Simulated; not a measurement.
# RhTe, a composed functional: a self-consistent calculation at fixed positions

Program: an electronic-structure code (development build), plane waves with its own PAW datasets. The cell is a known structure type with other elements put in, at an estimated volume. It was generated, and needn't be a real material.

## Input

Lengths are in Å, energies in eV and positions fractional. Keys for the starting density, mixing and convergence are left out.

```yaml
crystal:
  lattice:
    - [0.0, 2.90374414, 2.90374414]
    - [2.90374414, 0.0, 2.90374414]
    - [2.90374414, 2.90374414, 0.0]
  atoms:
    - { symbol: Rh, position: [0.0, 0.0, 0.0] }
    - { symbol: Te, position: [0.5, 0.5, 0.5] }
kpoints:
  mp_grid: { grid: [3, 3, 3], shift: [0, 0, 0] }
magnetization:
  spin_polarized: false
scf:
  occupations: { method: fermi_dirac }
hamiltonian:
  pseudopotentials: { kind: paw }
  xc: { exchange: pbesol, correlation: pbesol, exx: { coeff: 0.33 } }
basis:
  ecutwfc: 420
```

## Result

The hybrid ran on the mesh above. Its free energy and density were then corrected to a 5×5×5 mesh, by adding the change that a PBEsol run showed between the two meshes.

- Free energy: -13299.5996 eV per cell, -6649.7998 eV per atom (its zero depends on the PAW datasets)
- Valence electrons: 33
- k-points at the start of the run: 4
- Spin: not polarised

Electrons near each atom are the smooth valence density's integral over a sphere (radii in Å: Rh 1.40, Te 1.40). The spheres may overlap, only waves up to 11 Å⁻¹ are summed, and the values aren't ionic charges.

| Atom | Electrons |
|---|---|
| Rh 1 | 16.01 |
| Te 2 | 13.96 |

Long-wave Fourier components of the smooth valence density, as its integral over the cell times exp(-iG·r), in electrons:

| h k l | d, Å | Re | Im |
|---|---|---|---|
| 0 0 1 | 3.353 | 1.49 | 0.00 |
| 0 1 0 | 3.353 | 1.49 | 0.00 |
| 1 0 0 | 3.353 | 1.49 | 0.00 |
| 1 1 1 | 3.353 | 1.49 | 0.00 |
| 0 1 1 | 2.904 | 19.4 | 0.00 |
| 1 0 1 | 2.904 | 19.4 | 0.00 |
| 1 1 0 | 2.904 | 19.4 | 0.00 |
| 0 1 -1 | 2.053 | 13.2 | 0.00 |
| 1 0 -1 | 2.053 | 13.2 | 0.00 |
| 1 1 2 | 2.053 | 13.2 | 0.00 |
| 1 2 1 | 2.053 | 13.2 | 0.00 |
| 1 -1 0 | 2.053 | 13.2 | 0.00 |
| 2 1 1 | 2.053 | 13.2 | 0.00 |
| 0 1 2 | 1.751 | 0.35 | 0.00 |

A later search on this cell and these settings reached a state 43 meV per atom lower, so the state above isn't the ground state.
